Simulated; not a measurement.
# Er2SO2, r2SCAN: a self-consistent calculation at fixed positions

Program: an electronic-structure code (development build), plane waves with its own PAW datasets. The cell is a known structure type with other elements put in, at an estimated volume. It was generated, and needn't be a real material.

## Input

Lengths are in Å, energies in eV and positions fractional. Keys for the starting density, mixing and convergence are left out.

```yaml
crystal:
  lattice:
    - [1.943392, 3.366052, 0.0]
    - [-1.943392, 3.366052, 0.0]
    - [0.0, 0.0, 6.719475]
  atoms:
    - { symbol: Er, position: [0.3333, 0.3334, 0.29] }
    - { symbol: Er, position: [0.6667, 0.6666, 0.71] }
    - { symbol: S, position: [0.0, 0.0, 0.0] }
    - { symbol: O, position: [0.3333, 0.3334, 0.64] }
    - { symbol: O, position: [0.6667, 0.6666, 0.36] }
kpoints:
  mp_grid: { grid: [5, 5, 3], shift: [0.0, 0.0, 0.5] }
magnetization:
  spin_polarized: false
scf:
  occupations: { method: gaussian, width: 0.0244 }
  lower_state_search: standard
hamiltonian:
  pseudopotentials: { kind: paw }
  xc: r2scan
basis:
  ecutwfc: 500
```

## Result

- Free energy: -26245.7933 eV per cell, -5249.1587 eV per atom (its zero depends on the PAW datasets)
- Energy extrapolated to zero smearing: -26245.7876 eV per cell
- Valence electrons: 62
- k-points at the start of the run: 24
- Spin: not polarised

Electrons near each atom are the smooth valence density's integral over a sphere (radii in Å: Er 1.40, S 1.32, O 0.95). The spheres may overlap, only waves up to 11 Å⁻¹ are summed, and the values aren't ionic charges.

| Atom | Electrons |
|---|---|
| Er 1 | 19.91 |
| Er 2 | 19.91 |
| S 3 | 5.32 |
| O 4 | 5.70 |
| O 5 | 5.70 |

Long-wave Fourier components of the smooth valence density, as its integral over the cell times exp(-iG·r), in electrons:

| h k l | d, Å | Re | Im |
|---|---|---|---|
| 0 0 1 | 6.720 | -11.9 | 0.00 |
| 0 1 0 | 3.366 | -17.3 | 0.00 |
| 1 0 0 | 3.366 | -17.2 | 0.00 |
| 1 1 0 | 3.366 | -17.2 | 0.00 |
| 0 0 2 | 3.360 | -25.7 | 0.00 |
| 0 1 1 | 3.010 | -8.94 | 0.00 |
| 0 1 -1 | 3.010 | 27.5 | 0.00 |
| 1 0 1 | 3.010 | -8.92 | 0.00 |
| 1 0 -1 | 3.010 | 27.4 | 0.00 |
| 1 1 1 | 3.010 | 27.4 | 0.00 |
| 1 1 -1 | 3.010 | -8.92 | 0.00 |
| 0 1 2 | 2.378 | 16.6 | 0.00 |
| 0 1 -2 | 2.378 | 9.09 | 0.00 |
| 1 0 2 | 2.378 | 16.6 | 0.00 |

This state isn't known to be the ground state.
